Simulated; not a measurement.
# Te8Ru4, PBE: a self-consistent calculation at fixed positions

Program: an electronic-structure code (development build), plane waves with its own PAW datasets. The cell matches entry 1539209 of the Crystallography Open Database, at 1.031 times its volume per atom.

## Input

Lengths are in Å, energies in eV and positions fractional. Keys for the starting density, mixing and convergence are left out.

```yaml
crystal:
  lattice:
    - [6.424456, 0.0, 0.0]
    - [0.0, 6.424456, 0.0]
    - [0.0, 0.0, 6.424456]
  atoms:
    - { symbol: Te, position: [0.38, 0.38, 0.38] }
    - { symbol: Te, position: [0.12, 0.62, 0.88] }
    - { symbol: Te, position: [0.88, 0.12, 0.62] }
    - { symbol: Te, position: [0.62, 0.88, 0.12] }
    - { symbol: Te, position: [0.62, 0.62, 0.62] }
    - { symbol: Te, position: [0.88, 0.38, 0.12] }
    - { symbol: Te, position: [0.12, 0.88, 0.38] }
    - { symbol: Te, position: [0.38, 0.12, 0.88] }
    - { symbol: Ru, position: [0.0, 0.0, 0.0] }
    - { symbol: Ru, position: [0.5, 0.0, 0.5] }
    - { symbol: Ru, position: [0.5, 0.5, 0.0] }
    - { symbol: Ru, position: [0.0, 0.5, 0.5] }
kpoints:
  mp_grid: { grid: [3, 3, 3], shift: [0.0, 0.0, 0.0] }
magnetization:
  spin_polarized: false
scf:
  occupations: { method: fermi_dirac }
  lower_state_search: "off"
hamiltonian:
  pseudopotentials: { kind: paw }
  xc: pbe
basis:
  ecutwfc: 420
```

## Result

- Free energy: -79357.5545 eV per cell, -6613.1295 eV per atom (its zero depends on the PAW datasets)
- Energy extrapolated to zero smearing: -79357.5489 eV per cell
- Valence electrons: 192
- k-points at the start of the run: 4
- Spin: not polarised

Electrons near each atom are the smooth valence density's integral over a sphere (radii in Å: Te 1.40, Ru 1.40). The spheres may overlap, only waves up to 11 Å⁻¹ are summed, and the values aren't ionic charges.

| Atom | Electrons |
|---|---|
| Te 1 | 14.23 |
| Te 2 | 14.23 |
| Te 3 | 14.23 |
| Te 4 | 14.23 |
| Te 5 | 14.23 |
| Te 6 | 14.23 |
| Te 7 | 14.23 |
| Te 8 | 14.23 |
| Ru 9 | 15.27 |
| Ru 10 | 15.27 |
| Ru 11 | 15.27 |
| Ru 12 | 15.27 |

Long-wave Fourier components of the smooth valence density, as its integral over the cell times exp(-iG·r), in electrons:

| h k l | d, Å | Re | Im |
|---|---|---|---|
| 1 1 1 | 3.709 | 11.7 | 0.00 |
| 1 1 -1 | 3.709 | 11.7 | 0.00 |
| 1 -1 1 | 3.709 | 11.7 | 0.00 |
| 1 -1 -1 | 3.709 | 11.7 | 0.00 |
| 0 0 2 | 3.212 | 46.2 | 0.00 |
| 0 2 0 | 3.212 | 46.2 | 0.00 |
| 2 0 0 | 3.212 | 46.2 | 0.00 |
| 0 2 1 | 2.873 | 49.1 | 0.00 |
| 0 2 -1 | 2.873 | -49.1 | 0.00 |
| 1 0 2 | 2.873 | 49.1 | 0.00 |
| 1 0 -2 | 2.873 | -49.1 | 0.00 |
| 2 1 0 | 2.873 | 49.1 | 0.00 |
| 2 -1 0 | 2.873 | -49.1 | 0.00 |
| 1 1 2 | 2.623 | -32.9 | 0.00 |

This state isn't known to be the ground state.
